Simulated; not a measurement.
# Ge2Nd2Rh2, ωPBEh: a self-consistent calculation at fixed positions

Program: an electronic-structure code (development build), plane waves with its own PAW datasets. The cell is a known structure type with other elements put in, at an estimated volume. It was generated, and needn't be a real material.

## Input

Lengths are in Å, energies in eV and positions fractional. Keys for the starting density, mixing and convergence are left out.

```yaml
crystal:
  lattice:
    - [4.139939, 0.0, 0.0]
    - [0.0, 4.139939, 0.0]
    - [0.0, 0.0, 6.7849]
  atoms:
    - { symbol: Ge, position: [0.0, 0.5, 0.81] }
    - { symbol: Ge, position: [0.5, 0.0, 0.19] }
    - { symbol: Nd, position: [0.0, 0.5, 0.31] }
    - { symbol: Nd, position: [0.5, 0.0, 0.69] }
    - { symbol: Rh, position: [0.0, 0.0, 0.0] }
    - { symbol: Rh, position: [0.5, 0.5, 0.0] }
kpoints:
  mp_grid: { grid: [3, 3, 2], shift: [0, 0, 0] }
magnetization:
  spin_polarized: false
scf:
  occupations: { method: gaussian, width: 0.0289 }
hamiltonian:
  pseudopotentials: { kind: paw }
  xc: wpbeh
basis:
  ecutwfc: 420
```

## Result

The hybrid ran on the mesh above. Its free energy and density were then corrected to a 4×4×3 mesh, by adding the change that a PBE run showed between the two meshes.

- Free energy: -36051.2518 eV per cell, -6008.5420 eV per atom (its zero depends on the PAW datasets)
- Valence electrons: 90
- Spin: not polarised

Electrons near each atom are the smooth valence density's integral over a sphere (radii in Å: Ge 1.40, Nd 1.40, Rh 1.40). The spheres may overlap, only waves up to 11 Å⁻¹ are summed, and the values aren't ionic charges.

| Atom | Electrons |
|---|---|
| Ge 1 | 13.42 |
| Ge 2 | 13.43 |
| Nd 3 | 11.65 |
| Nd 4 | 11.63 |
| Rh 5 | 16.72 |
| Rh 6 | 16.73 |

Long-wave Fourier components of the smooth valence density, as the integral over the cell of the density times exp(-iG·r), in electrons:

| h k l | d, Å | Re | Im |
|---|---|---|---|
| 0 0 1 | 6.785 | 31.7 | 0.00 |
| 0 1 0 | 4.140 | -0.06 | 0.00 |
| 1 0 0 | 4.140 | -0.02 | 0.01 |
| 0 1 1 | 3.534 | 0.07 | -5.06 |
| 0 1 -1 | 3.534 | 0.07 | 5.05 |
| 1 0 1 | 3.534 | 0.00 | 5.03 |
| 1 0 -1 | 3.534 | 0.02 | -5.03 |
| 0 0 2 | 3.392 | -2.81 | 0.01 |
| 1 1 0 | 2.927 | -10.7 | 0.02 |
| 1 -1 0 | 2.927 | -10.6 | 0.02 |
| 1 1 1 | 2.688 | 17.0 | 0.00 |
| 1 1 -1 | 2.688 | 17.0 | -0.03 |
| 1 -1 1 | 2.688 | 16.9 | 0.00 |
| 1 -1 -1 | 2.688 | 17.0 | -0.02 |

This state isn't known to be the ground state. Spin polarisation was switched off, and a magnetic state may lie much lower.
